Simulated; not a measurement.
# Cs2Cl5Re, PBE: a self-consistent calculation at fixed positions

Program: an electronic-structure code (development build), plane waves with its own PAW datasets. The cell is a crystal's, with a point defect. It was generated, and needn't be a real material.

## Input

Lengths are in Å, energies in eV and positions fractional. Keys for the starting density, mixing and convergence are left out.

```yaml
crystal:
  lattice:
    - [0.002647, 5.204987, 5.039366]
    - [5.096026, 0.024918, 5.017095]
    - [5.12351, 5.2102, -0.002566]
  atoms:
    - { symbol: Cs, position: [0.248336, 0.237719, 0.266088] }
    - { symbol: Cs, position: [0.743308, 0.750733, 0.760286] }
    - { symbol: Cl, position: [0.769637, 0.233923, 0.231501] }
    - { symbol: Cl, position: [0.219037, 0.761188, 0.770007] }
    - { symbol: Cl, position: [0.766767, 0.232577, 0.771163] }
    - { symbol: Cl, position: [0.228294, 0.229542, 0.769295] }
    - { symbol: Cl, position: [0.7657, 0.756612, 0.223183] }
    - { symbol: Re, position: [0.997383, 0.994871, 0.010029] }
kpoints:
  mp_grid: { grid: [3, 3, 3], shift: [0.0, 0.0, 0.5] }
magnetization:
  spin_polarized: false
scf:
  occupations: { method: fermi_dirac }
  lower_state_search: "off"
hamiltonian:
  pseudopotentials: { kind: paw }
  xc: pbe
basis:
  ecutwfc: 420
```

## Result

- Free energy: -27615.4610 eV per cell, -3451.9326 eV per atom (its zero depends on the PAW datasets)
- Energy extrapolated to zero smearing: -27615.2943 eV per cell
- Valence electrons: 68
- k-points at the start of the run: 14
- Spin: not polarised

Electrons near each atom are the smooth valence density's integral over a sphere (radii in Å: Cs 1.40, Cl 1.28, Re 1.40). The spheres may overlap, only waves up to 11 Å⁻¹ are summed, and the values aren't ionic charges.

| Atom | Electrons |
|---|---|
| Cs 1 | 6.69 |
| Cs 2 | 6.69 |
| Cl 3 | 6.26 |
| Cl 4 | 6.24 |
| Cl 5 | 6.20 |
| Cl 6 | 6.27 |
| Cl 7 | 6.26 |
| Re 8 | 13.56 |

Long-wave Fourier components of the smooth valence density, as its integral over the cell times exp(-iG·r), in electrons:

| h k l | d, Å | Re | Im |
|---|---|---|---|
| 0 0 1 | 5.914 | 16.2 | 5.30 |
| 1 1 1 | 5.909 | 14.4 | 5.95 |
| 1 0 0 | 5.906 | 16.2 | 6.30 |
| 0 1 0 | 5.872 | 15.7 | -5.51 |
| 1 0 1 | 5.195 | 17.2 | 2.30 |
| 0 1 1 | 5.108 | 5.70 | 0.68 |
| 1 1 0 | 5.029 | 5.76 | -0.26 |
| 1 1 2 | 3.653 | 13.8 | 0.20 |
| 1 -1 0 | 3.632 | 13.9 | 0.41 |
| 2 1 1 | 3.620 | 13.8 | 0.98 |
| 0 1 -1 | 3.607 | 13.7 | 0.77 |
| 1 0 -1 | 3.593 | 5.10 | 1.47 |
| 1 2 1 | 3.575 | 4.74 | -1.44 |
| 2 1 2 | 3.125 | 7.36 | -3.99 |

This state isn't known to be the ground state.
